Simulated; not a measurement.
# Fe2Se4, PBE: a self-consistent calculation at fixed positions

Program: an electronic-structure code (development build), plane waves with its own PAW datasets. The cell is a known structure type with other elements put in, then strained and with its atoms displaced. It was generated, and needn't be a real material.

## Input

Lengths are in Å, energies in eV and positions fractional. Keys for the starting density, mixing and convergence are left out.

```yaml
crystal:
  lattice:
    - [-0.13873, 3.906711, 3.713746]
    - [3.573652, 0.080709, 3.494307]
    - [3.871311, 3.98493, -0.21695]
  atoms:
    - { symbol: Fe, position: [0.028166, 0.982022, 0.996242] }
    - { symbol: Fe, position: [0.290081, 0.273559, 0.24994] }
    - { symbol: Se, position: [0.585257, 0.644757, 0.637441] }
    - { symbol: Se, position: [0.094487, 0.654238, 0.648374] }
    - { symbol: Se, position: [0.668093, 0.615406, 0.074846] }
    - { symbol: Se, position: [0.567311, 0.131026, 0.637637] }
kpoints:
  mp_grid: { grid: [4, 4, 4], shift: [0.0, 0.5, 0.5] }
magnetization:
  spin_polarized: false
scf:
  occupations: { method: cold, width: 0.1437 }
  lower_state_search: "off"
hamiltonian:
  pseudopotentials: { kind: paw }
  xc: pbe
basis:
  ecutwfc: 420
```

## Result

- Free energy: -30827.6690 eV per cell, -5137.9448 eV per atom (its zero depends on the PAW datasets)
- Energy extrapolated to zero smearing: -30827.6722 eV per cell
- Valence electrons: 96
- k-points at the start of the run: 32
- Spin: not polarised

Electrons near each atom are the smooth valence density's integral over a sphere (radii in Å: Fe 1.40, Se 1.40). The spheres may overlap, only waves up to 11 Å⁻¹ are summed, and the values aren't ionic charges.

| Atom | Electrons |
|---|---|
| Fe 1 | 15.06 |
| Fe 2 | 15.05 |
| Se 3 | 15.13 |
| Se 4 | 15.06 |
| Se 5 | 15.05 |
| Se 6 | 15.16 |

Long-wave Fourier components of the smooth valence density, as its integral over the cell times exp(-iG·r), in electrons:

| h k l | d, Å | Re | Im |
|---|---|---|---|
| 0 0 1 | 4.618 | 0.36 | 11.5 |
| 1 0 0 | 4.498 | -8.91 | 0.67 |
| 1 1 1 | 4.267 | 2.17 | -7.56 |
| 0 1 0 | 4.151 | -4.76 | 8.13 |
| 1 0 1 | 3.903 | 4.75 | 1.89 |
| 0 1 1 | 3.770 | -9.46 | 3.64 |
| 1 1 0 | 3.694 | -3.99 | 3.87 |
| 1 0 -1 | 2.806 | 22.1 | 5.07 |
| 1 1 2 | 2.769 | 21.2 | -9.49 |
| 2 1 1 | 2.688 | 17.4 | -8.25 |
| 0 1 -1 | 2.677 | 21.4 | 0.62 |
| 1 -1 0 | 2.657 | 20.9 | -11.3 |
| 1 2 1 | 2.498 | 18.3 | -7.27 |
| 1 0 2 | 2.386 | 19.7 | 25.5 |

This state isn't known to be the ground state.
